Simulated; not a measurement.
# LuTiB2O6, r2SCAN: a self-consistent calculation at fixed positions

Program: an electronic-structure code (development build), plane waves with its own PAW datasets. The cell is a crystal's, with a point defect. It was generated, and needn't be a real material.

## Input

Lengths are in Å, energies in eV and positions fractional. Keys for the starting density, mixing and convergence are left out.

```yaml
crystal:
  lattice:
    - [2.398971, 4.126969, -0.008321]
    - [-2.383545, 4.118063, 0.004674]
    - [-2.402824, 1.367425, 5.205796]
  atoms:
    - { symbol: Lu, position: [0.012406, 0.009405, 0.003459] }
    - { symbol: Ti, position: [0.513071, 0.984257, 0.522365] }
    - { symbol: B, position: [0.777806, 0.457965, 0.302487] }
    - { symbol: B, position: [0.229506, 0.540242, 0.703571] }
    - { symbol: O, position: [0.080732, 0.276767, 0.290095] }
    - { symbol: O, position: [0.605995, 0.821413, 0.270383] }
    - { symbol: O, position: [0.56253, 0.369851, 0.276545] }
    - { symbol: O, position: [0.939277, 0.687839, 0.729131] }
    - { symbol: O, position: [0.363678, 0.168151, 0.744303] }
    - { symbol: O, position: [0.417386, 0.661703, 0.705456] }
kpoints:
  mp_grid: { grid: [5, 5, 4], shift: [0.0, 0.0, 0.5] }
magnetization:
  spin_polarized: false
scf:
  occupations: { method: cold, width: 0.0417 }
  lower_state_search: "off"
hamiltonian:
  pseudopotentials: { kind: paw }
  xc: r2scan
basis:
  ecutwfc: 500
```

## Result

- Free energy: -20982.1197 eV per cell, -2098.2120 eV per atom (its zero depends on the PAW datasets)
- Energy extrapolated to zero smearing: -20982.1191 eV per cell
- Valence electrons: 79
- k-points at the start of the run: 50
- Spin: not polarised

Electrons near each atom are the smooth valence density's integral over a sphere (radii in Å: Lu 1.40, Ti 1.40, B 1.15, O 0.95). The spheres may overlap, only waves up to 11 Å⁻¹ are summed, and the values aren't ionic charges.

| Atom | Electrons |
|---|---|
| Lu 1 | 22.52 |
| Ti 2 | 13.08 |
| B 3 | 5.88 |
| B 4 | 6.08 |
| O 5 | 6.05 |
| O 6 | 5.93 |
| O 7 | 6.00 |
| O 8 | 6.11 |
| O 9 | 5.94 |
| O 10 | 6.10 |

Long-wave Fourier components of the smooth valence density, as its integral over the cell times exp(-iG·r), in electrons:

| h k l | d, Å | Re | Im |
|---|---|---|---|
| 0 0 1 | 5.200 | 4.91 | 0.86 |
| 1 0 0 | 4.000 | 3.92 | -2.71 |
| 0 1 1 | 3.997 | 3.96 | -1.51 |
| 1 1 0 | 3.986 | 3.75 | -4.78 |
| 1 0 -1 | 3.667 | 18.0 | -1.54 |
| 0 1 0 | 3.644 | 19.9 | 0.10 |
| 1 1 1 | 3.643 | 17.6 | -3.96 |
| 0 1 2 | 2.842 | 33.3 | -2.65 |
| 1 1 -1 | 2.834 | 30.6 | 1.14 |
| 1 0 1 | 2.833 | 31.9 | -1.63 |
| 0 0 2 | 2.600 | -2.83 | -1.61 |
| 1 0 -2 | 2.499 | 16.4 | -1.40 |
| 1 1 2 | 2.487 | 16.8 | -2.02 |
| 0 1 -1 | 2.484 | 17.8 | -2.36 |

This state isn't known to be the ground state.
